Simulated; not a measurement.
# K2Sc2S4, RPBE: a self-consistent calculation at fixed positions

Program: an electronic-structure code (development build), plane waves with its own PAW datasets. The cell is a known structure type with other elements put in, at an estimated volume, with no exact symmetry. It was generated, and needn't be a real material.

## Input

Lengths are in Å, energies in eV and positions fractional. Keys for the starting density, mixing and convergence are left out.

```yaml
crystal:
  lattice:
    - [5.64349946, 3.44464834, 0.04713613]
    - [-1.94588396, 3.55674104, 0.05305357]
    - [0.02673716, -2.23933252, 7.38755646]
  atoms:
    - { symbol: K, position: [0.001974, 0.017255, 0.982785] }
    - { symbol: K, position: [0.500288, 0.51133, 0.989827] }
    - { symbol: Sc, position: [0.239991, 0.774965, 0.51561] }
    - { symbol: Sc, position: [0.749864, 0.242425, 0.503445] }
    - { symbol: S, position: [0.112766, 0.367495, 0.707523] }
    - { symbol: S, position: [0.632957, 0.846488, 0.686721] }
    - { symbol: S, position: [0.380643, 0.139052, 0.313671] }
    - { symbol: S, position: [0.880004, 0.600279, 0.303059] }
kpoints:
  mp_grid: { grid: [3, 5, 3], shift: [0.5, 0.5, 0.0] }
magnetization:
  spin_polarized: false
scf:
  occupations: { method: fermi_dirac }
  lower_state_search: "off"
hamiltonian:
  pseudopotentials: { kind: paw }
  xc: rpbe
basis:
  ecutwfc: 420
```

## Result

- Free energy: -11000.0026 eV per cell, -1375.0003 eV per atom (its zero depends on the PAW datasets)
- Energy extrapolated to zero smearing: -11000.0026 eV per cell
- Valence electrons: 64
- k-points at the start of the run: 23
- Spin: not polarised

Electrons near each atom are the smooth valence density's integral over a sphere (radii in Å: K 1.40, Sc 1.40, S 1.32). The spheres may overlap, only waves up to 11 Å⁻¹ are summed, and the values aren't ionic charges.

| Atom | Electrons |
|---|---|
| K 1 | 7.87 |
| K 2 | 7.85 |
| Sc 3 | 9.32 |
| Sc 4 | 9.40 |
| S 5 | 5.39 |
| S 6 | 5.39 |
| S 7 | 5.33 |
| S 8 | 5.34 |

Long-wave Fourier components of the smooth valence density, as its integral over the cell times exp(-iG·r), in electrons:

| h k l | d, Å | Re | Im |
|---|---|---|---|
| 0 0 1 | 7.420 | -11.0 | 2.57 |
| 1 0 0 | 6.545 | 1.03 | 0.44 |
| 1 0 -1 | 5.271 | -0.51 | -1.33 |
| 1 0 1 | 4.611 | 0.42 | 0.32 |
| 0 1 0 | 3.932 | 0.47 | -0.70 |
| 0 1 -1 | 3.880 | -0.43 | -0.75 |
| 0 0 2 | 3.710 | 14.9 | 0.74 |
| 1 1 -1 | 3.467 | 1.12 | -2.24 |
| 1 0 -2 | 3.430 | -0.30 | -0.44 |
| 1 1 0 | 3.391 | 11.8 | -2.24 |
| 1 -1 0 | 3.350 | -2.11 | -0.24 |
| 2 0 0 | 3.272 | -1.75 | -1.00 |
| 1 -1 1 | 3.222 | 12.4 | 3.34 |
| 0 1 1 | 3.174 | -2.44 | 0.36 |

This state isn't known to be the ground state.
